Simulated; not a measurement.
# Lu2Pt2Si4, a composed functional: a self-consistent calculation at fixed positions

Program: an electronic-structure code (development build), plane waves with its own PAW datasets. The cell is a known structure type with other elements put in, at an estimated volume, with no exact symmetry. It was generated, and needn't be a real material.

## Input

Lengths are in Å, energies in eV and positions fractional. Keys for the starting density, mixing and convergence are left out.

```yaml
crystal:
  lattice:
    - [4.05276325, -0.05765954, 0.04096043]
    - [2.13878323, -7.97087256, 0.11005954]
    - [-0.04048275, 0.04541619, -4.03855929]
  atoms:
    - { symbol: Lu, position: [0.112963, 0.789061, 0.752314] }
    - { symbol: Lu, position: [0.889138, 0.219505, 0.253974] }
    - { symbol: Pt, position: [0.263538, 0.374625, 0.723223] }
    - { symbol: Pt, position: [0.669405, 0.625569, 0.228673] }
    - { symbol: Si, position: [0.724243, 0.512965, 0.758533] }
    - { symbol: Si, position: [0.302575, 0.482657, 0.274006] }
    - { symbol: Si, position: [0.466846, 0.105558, 0.730432] }
    - { symbol: Si, position: [0.561039, 0.924901, 0.245394] }
kpoints:
  mp_grid: { grid: [5, 3, 5], shift: [0.0, 0.5, 0.0] }
magnetization:
  spin_polarized: false
scf:
  occupations: { method: gaussian, width: 0.0635 }
  lower_state_search: "off"
hamiltonian:
  pseudopotentials: { kind: paw }
  xc: { exchange: rpw86, correlation: lda }
basis:
  ecutwfc: 420
```

## Result

- Free energy: -57803.2597 eV per cell, -7225.4075 eV per atom (its zero depends on the PAW datasets)
- Energy extrapolated to zero smearing: -57803.2557 eV per cell
- Valence electrons: 102
- k-points at the start of the run: 38
- Spin: not polarised

Electrons near each atom are the smooth valence density's integral over a sphere (radii in Å: Lu 1.40, Pt 1.40, Si 1.40). The spheres may overlap, only waves up to 11 Å⁻¹ are summed, and the values aren't ionic charges.

| Atom | Electrons |
|---|---|
| Lu 1 | 22.93 |
| Lu 2 | 23.02 |
| Pt 3 | 18.03 |
| Pt 4 | 17.88 |
| Si 5 | 4.94 |
| Si 6 | 4.95 |
| Si 7 | 3.97 |
| Si 8 | 3.64 |

Long-wave Fourier components of the smooth valence density, as its integral over the cell times exp(-iG·r), in electrons:

| h k l | d, Å | Re | Im |
|---|---|---|---|
| 0 1 0 | 7.938 | -14.3 | -0.90 |
| 0 0 1 | 4.037 | -1.07 | -0.10 |
| 0 2 0 | 3.969 | -30.2 | 1.69 |
| 1 1 0 | 3.952 | 15.9 | -3.06 |
| 1 0 0 | 3.899 | 17.7 | -1.37 |
| 0 1 -1 | 3.631 | 18.1 | 2.86 |
| 0 1 1 | 3.567 | -17.4 | 4.45 |
| 1 2 0 | 3.261 | 4.97 | 6.16 |
| 1 -1 0 | 3.174 | 2.42 | 3.87 |
| 0 2 -1 | 2.862 | 32.5 | -3.23 |
| 1 1 -1 | 2.860 | 37.1 | 0.62 |
| 1 0 -1 | 2.824 | -39.6 | -1.30 |
| 0 2 1 | 2.800 | -31.9 | -2.30 |
| 1 1 1 | 2.790 | -35.0 | -5.58 |

This state isn't known to be the ground state.
